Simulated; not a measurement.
# TmB2Co3, a composed functional: a self-consistent calculation at fixed positions

Program: an electronic-structure code (development build), plane waves with its own PAW datasets. The cell is strained, with displaced atoms. It was generated, and needn't be a real material.

## Input

Lengths are in Å, energies in eV and positions fractional. Keys for the starting density, mixing and convergence are left out.

```yaml
crystal:
  lattice:
    - [2.545455, 4.414364, 0.031368]
    - [-2.559741, 4.422612, 0.049091]
    - [-0.010721, 0.028099, 3.124096]
  atoms:
    - { symbol: Tm, position: [0.981966, 0.007648, 0.98654] }
    - { symbol: B, position: [0.309752, 0.357977, 0.985607] }
    - { symbol: B, position: [0.676938, 0.650433, 0.00674] }
    - { symbol: Co, position: [0.505247, 0.496766, 0.497611] }
    - { symbol: Co, position: [0.507611, 0.97521, 0.47374] }
    - { symbol: Co, position: [0.010715, 0.487997, 0.498241] }
kpoints:
  mp_grid: { grid: [4, 4, 6], shift: [0.5, 0.5, 0.5] }
magnetization:
  spin_polarized: false
scf:
  occupations: { method: fermi_dirac, width: 0.0248 }
  lower_state_search: "off"
hamiltonian:
  pseudopotentials: { kind: paw }
  xc: { exchange: { pbe: 0.85, rpw86: 0.15 }, correlation: pbesol }
basis:
  ecutwfc: 420
```

## Result

- Free energy: -28655.3734 eV per cell, -4775.8956 eV per atom (its zero depends on the PAW datasets)
- Energy extrapolated to zero smearing: -28655.3455 eV per cell
- Valence electrons: 80
- k-points at the start of the run: 48
- Spin: not polarised

Electrons near each atom are the smooth valence density's integral over a sphere (radii in Å: Tm 1.40, B 1.15, Co 1.39). The spheres may overlap, only waves up to 11 Å⁻¹ are summed, and the values aren't ionic charges.

| Atom | Electrons |
|---|---|
| Tm 1 | 21.01 |
| B 2 | 2.84 |
| B 3 | 2.86 |
| Co 4 | 17.15 |
| Co 5 | 17.01 |
| Co 6 | 17.25 |

Long-wave Fourier components of the smooth valence density, as the integral over the cell of the density times exp(-iG·r), in electrons:

| h k l | d, Å | Re | Im |
|---|---|---|---|
| 0 1 0 | 4.426 | 1.47 | 0.04 |
| 1 1 0 | 4.418 | 2.21 | -0.69 |
| 1 0 0 | 4.414 | 2.36 | 2.26 |
| 0 0 1 | 3.124 | -19.5 | -1.03 |
| 1 1 1 | 2.573 | 24.1 | 5.41 |
| 0 1 1 | 2.570 | 25.3 | -1.73 |
| 1 2 0 | 2.555 | 4.95 | -1.95 |
| 1 0 1 | 2.554 | 24.7 | 4.56 |
| 1 -1 0 | 2.553 | 4.72 | 5.83 |
| 2 1 0 | 2.548 | 4.39 | 4.56 |
| 1 0 -1 | 2.546 | 24.5 | -1.70 |
| 0 1 -1 | 2.534 | 24.1 | -0.89 |
| 1 1 -1 | 2.529 | 24.7 | -0.65 |
| 0 2 0 | 2.213 | 42.7 | 4.01 |

This state isn't known to be the ground state. Spin polarisation was switched off, and a magnetic state may lie much lower.
